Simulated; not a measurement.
# Sr2BiN2, PBE: a self-consistent calculation at fixed positions

Program: an electronic-structure code (development build), plane waves with its own PAW datasets. The cell is a crystal's, with a point defect. It was generated, and needn't be a real material.

## Input

Lengths are in Å, energies in eV and positions fractional. Keys for the starting density, mixing and convergence are left out.

```yaml
crystal:
  lattice:
    - [0.008398, 4.124911, 0.003424]
    - [4.137428, 0.008398, 0.02865]
    - [2.024869, 2.060914, -6.875842]
  atoms:
    - { symbol: Sr, position: [0.352781, 0.360149, 0.313684] }
    - { symbol: Sr, position: [0.662442, 0.653173, 0.678513] }
    - { symbol: Bi, position: [0.025613, 0.994435, 0.991666] }
    - { symbol: "N", position: [0.127126, 0.135685, 0.711602] }
    - { symbol: "N", position: [0.838037, 0.849858, 0.300767] }
kpoints:
  mp_grid: { grid: [5, 5, 3], shift: [0.5, 0.0, 0.0] }
magnetization:
  spin_polarized: false
scf:
  occupations: { method: gaussian, width: 0.2055 }
  lower_state_search: "off"
hamiltonian:
  pseudopotentials: { kind: paw }
  xc: pbe
basis:
  ecutwfc: 420
```

## Result

- Free energy: -20253.0497 eV per cell, -4050.6099 eV per atom (its zero depends on the PAW datasets)
- Energy extrapolated to zero smearing: -20253.0156 eV per cell
- Valence electrons: 45
- k-points at the start of the run: 38
- Spin: not polarised

Electrons near each atom are the smooth valence density's integral over a sphere (radii in Å: Sr 1.40, Bi 1.40, N 1.02). The spheres may overlap, only waves up to 11 Å⁻¹ are summed, and the values aren't ionic charges.

| Atom | Electrons |
|---|---|
| Sr 1 | 8.01 |
| Sr 2 | 8.03 |
| Bi 3 | 13.15 |
| N 4 | 4.79 |
| N 5 | 4.65 |

Long-wave Fourier components of the smooth valence density, as its integral over the cell times exp(-iG·r), in electrons:

| h k l | d, Å | Re | Im |
|---|---|---|---|
| 0 0 1 | 6.891 | 3.52 | 0.58 |
| 0 1 0 | 3.978 | 7.85 | 0.92 |
| 1 0 0 | 3.954 | 8.11 | -0.75 |
| 1 0 1 | 3.950 | 8.46 | -0.64 |
| 0 1 1 | 3.947 | 8.98 | 1.01 |
| 0 0 2 | 3.446 | -4.64 | 1.10 |
| 0 1 -1 | 3.096 | 10.8 | -1.30 |
| 1 0 -1 | 3.072 | 10.6 | -3.42 |
| 1 0 2 | 3.067 | 10.7 | -0.73 |
| 0 1 2 | 3.053 | 10.6 | 1.40 |
| 1 1 1 | 2.927 | 23.2 | -0.35 |
| 1 -1 0 | 2.915 | 23.1 | -1.09 |
| 1 1 0 | 2.705 | 2.81 | -0.94 |
| 1 -1 1 | 2.693 | 2.15 | -1.08 |

This state isn't known to be the ground state.
